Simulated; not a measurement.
# Si2Au2Ce2, PBE: a self-consistent calculation at fixed positions

Program: an electronic-structure code (development build), plane waves with its own PAW datasets. The cell is a known structure type with other elements put in, then strained and with its atoms displaced. It was generated, and needn't be a real material.

## Input

Lengths are in Å, energies in eV and positions fractional. Keys for the starting density, mixing and convergence are left out.

```yaml
crystal:
  lattice:
    - [2.227355, 3.847924, 0.01237]
    - [-2.204343, 3.834638, 0.008075]
    - [0.007642, 0.021003, 7.930811]
  atoms:
    - { symbol: Si, position: [0.273583, 0.345634, 0.201277] }
    - { symbol: Si, position: [0.593578, 0.68712, 0.754103] }
    - { symbol: Au, position: [0.316515, 0.342689, 0.758928] }
    - { symbol: Au, position: [0.659379, 0.676826, 0.24515] }
    - { symbol: Ce, position: [0.034622, 0.040997, 0.03614] }
    - { symbol: Ce, position: [0.972802, 0.019485, 0.500694] }
kpoints:
  mp_grid: { grid: [5, 5, 3], shift: [0.0, 0.0, 0.5] }
magnetization:
  spin_polarized: false
scf:
  occupations: { method: fermi_dirac }
  lower_state_search: "off"
hamiltonian:
  pseudopotentials: { kind: paw }
  xc: pbe
basis:
  ecutwfc: 420
```

## Result

- Free energy: -40724.5293 eV per cell, -6787.4216 eV per atom (its zero depends on the PAW datasets)
- Energy extrapolated to zero smearing: -40724.2978 eV per cell
- Valence electrons: 70
- k-points at the start of the run: 38
- Spin: not polarised

Electrons near each atom are the smooth valence density's integral over a sphere (radii in Å: Si 1.40, Au 1.40, Ce 1.40). The spheres may overlap, only waves up to 11 Å⁻¹ are summed, and the values aren't ionic charges.

| Atom | Electrons |
|---|---|
| Si 1 | 3.64 |
| Si 2 | 3.39 |
| Au 3 | 17.98 |
| Au 4 | 18.06 |
| Ce 5 | 9.49 |
| Ce 6 | 9.24 |

Long-wave Fourier components of the smooth valence density, as the integral over the cell of the density times exp(-iG·r), in electrons:

| h k l | d, Å | Re | Im |
|---|---|---|---|
| 0 0 1 | 7.931 | 2.41 | -2.11 |
| 0 0 2 | 3.965 | -19.2 | -3.42 |
| 1 0 0 | 3.849 | -2.46 | -2.21 |
| 1 1 0 | 3.841 | -4.43 | -3.53 |
| 0 1 0 | 3.829 | -3.13 | -1.42 |
| 1 0 1 | 3.468 | 19.6 | -3.62 |
| 1 1 1 | 3.464 | -22.1 | -2.86 |
| 1 0 -1 | 3.457 | -21.1 | -2.40 |
| 1 1 -1 | 3.450 | 18.6 | -1.62 |
| 0 1 1 | 3.449 | 18.5 | -3.75 |
| 0 1 -1 | 3.447 | -20.7 | 0.99 |
| 1 0 2 | 2.768 | 18.9 | -0.98 |
| 1 1 2 | 2.766 | 16.9 | -2.33 |
| 1 0 -2 | 2.756 | 17.3 | 2.68 |

This state isn't known to be the ground state. Spin polarisation was switched off, and a magnetic state may lie much lower.
